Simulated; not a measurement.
# Ca2Ag2Cs, PBE0: a self-consistent calculation at fixed positions

Program: an electronic-structure code (development build), plane waves with its own PAW datasets. The cell is a known structure type with other elements put in, at an estimated volume. It was generated, and needn't be a real material.

## Input

Lengths are in Å, energies in eV and positions fractional. Keys for the starting density, mixing and convergence are left out.

```yaml
crystal:
  lattice:
    - [0.0, 4.719986, 0.0]
    - [4.719986, 0.0, 0.0]
    - [2.359993, 2.359993, -5.989631]
  atoms:
    - { symbol: Ca, position: [0.378, 0.378, 0.244] }
    - { symbol: Ca, position: [0.622, 0.622, 0.756] }
    - { symbol: Ag, position: [0.75, 0.25, 0.5] }
    - { symbol: Ag, position: [0.25, 0.75, 0.5] }
    - { symbol: Cs, position: [0.0, 0.0, 0.0] }
kpoints:
  mp_grid: { grid: [3, 3, 2], shift: [0, 0, 0] }
magnetization:
  spin_polarized: false
scf:
  occupations: { method: fermi_dirac }
hamiltonian:
  pseudopotentials: { kind: paw }
  xc: pbe0
basis:
  ecutwfc: 420
```

## Result

The hybrid ran on the mesh above. Its free energy and density were then corrected to a 4×4×3 mesh, by adding the change that a PBE run showed between the two meshes.

- Free energy: -24493.7284 eV per cell, -4898.7457 eV per atom (its zero depends on the PAW datasets)
- Valence electrons: 67
- k-points at the start of the run: 8
- Spin: not polarised

Electrons near each atom are the smooth valence density's integral over a sphere (radii in Å: Ca 1.40, Ag 1.40, Cs 1.40). The spheres may overlap, only waves up to 11 Å⁻¹ are summed, and the values aren't ionic charges.

| Atom | Electrons |
|---|---|
| Ca 1 | 8.58 |
| Ca 2 | 8.58 |
| Ag 3 | 18.17 |
| Ag 4 | 18.17 |
| Cs 5 | 6.72 |

Long-wave Fourier components of the smooth valence density, as its integral over the cell times exp(-iG·r), in electrons:

| h k l | d, Å | Re | Im |
|---|---|---|---|
| 0 0 1 | 5.990 | -27.0 | 0.00 |
| 0 1 0 | 4.391 | -5.18 | 0.00 |
| 0 1 1 | 4.391 | -5.19 | 0.00 |
| 1 0 0 | 4.391 | -5.18 | 0.00 |
| 1 0 1 | 4.391 | -5.19 | 0.00 |
| 1 1 1 | 3.337 | -11.5 | 0.00 |
| 1 -1 0 | 3.337 | -11.5 | 0.00 |
| 0 1 2 | 3.049 | 10.6 | 0.00 |
| 0 1 -1 | 3.049 | 10.5 | 0.00 |
| 1 0 2 | 3.049 | 10.6 | 0.00 |
| 1 0 -1 | 3.049 | 10.5 | 0.00 |
| 0 0 2 | 2.995 | 17.2 | 0.00 |
| 1 1 0 | 2.916 | 27.9 | 0.00 |
| 1 1 2 | 2.916 | 27.9 | 0.00 |

This state isn't known to be the ground state.
